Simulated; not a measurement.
# BiAgF3, r2SCAN: a self-consistent calculation at fixed positions

Program: an electronic-structure code (development build), plane waves with its own PAW datasets. The cell is a known structure type with other elements put in, at an estimated volume. It was generated, and needn't be a real material.

## Input

Lengths are in Å, energies in eV and positions fractional. Keys for the starting density, mixing and convergence are left out.

```yaml
crystal:
  lattice:
    - [4.194192, 0.0, 0.0]
    - [0.0, 4.194192, 0.0]
    - [0.0, 0.0, 4.194192]
  atoms:
    - { symbol: Bi, position: [0.5, 0.5, 0.5] }
    - { symbol: Ag, position: [0.0, 0.0, 0.0] }
    - { symbol: F, position: [0.5, 0.5, 0.0] }
    - { symbol: F, position: [0.0, 0.5, 0.5] }
    - { symbol: F, position: [0.5, 0.0, 0.5] }
kpoints:
  mp_grid: { grid: [4, 4, 4], shift: [0.0, 0.0, 0.0] }
magnetization:
  spin_polarized: false
scf:
  occupations: { method: fermi_dirac }
  lower_state_search: "off"
hamiltonian:
  pseudopotentials: { kind: paw }
  xc: r2scan
basis:
  ecutwfc: 500
```

## Result

- Free energy: -22441.3747 eV per cell, -4488.2749 eV per atom (its zero depends on the PAW datasets)
- Energy extrapolated to zero smearing: -22441.3448 eV per cell
- Valence electrons: 55
- k-points at the start of the run: 10
- Spin: not polarised

Electrons near each atom are the smooth valence density's integral over a sphere (radii in Å: Bi 1.40, Ag 1.40, F 0.96). The spheres may overlap, only waves up to 11 Å⁻¹ are summed, and the values aren't ionic charges.

| Atom | Electrons |
|---|---|
| Bi 1 | 13.07 |
| Ag 2 | 17.90 |
| F 3 | 6.82 |
| F 4 | 6.82 |
| F 5 | 6.82 |

Long-wave Fourier components of the smooth valence density, as its integral over the cell times exp(-iG·r), in electrons:

| h k l | d, Å | Re | Im |
|---|---|---|---|
| 0 0 1 | 4.194 | -1.19 | 0.00 |
| 0 1 0 | 4.194 | -1.19 | 0.00 |
| 1 0 0 | 4.194 | -1.19 | 0.00 |
| 0 1 1 | 2.966 | 14.9 | 0.00 |
| 0 1 -1 | 2.966 | 14.9 | 0.00 |
| 1 0 1 | 2.966 | 14.9 | 0.00 |
| 1 0 -1 | 2.966 | 14.9 | 0.00 |
| 1 1 0 | 2.966 | 14.9 | 0.00 |
| 1 -1 0 | 2.966 | 14.9 | 0.00 |
| 1 1 1 | 2.421 | 18.8 | 0.00 |
| 1 1 -1 | 2.421 | 18.8 | 0.00 |
| 1 -1 1 | 2.421 | 18.8 | 0.00 |
| 1 -1 -1 | 2.421 | 18.8 | 0.00 |
| 0 0 2 | 2.097 | 26.7 | 0.00 |

This state isn't known to be the ground state.
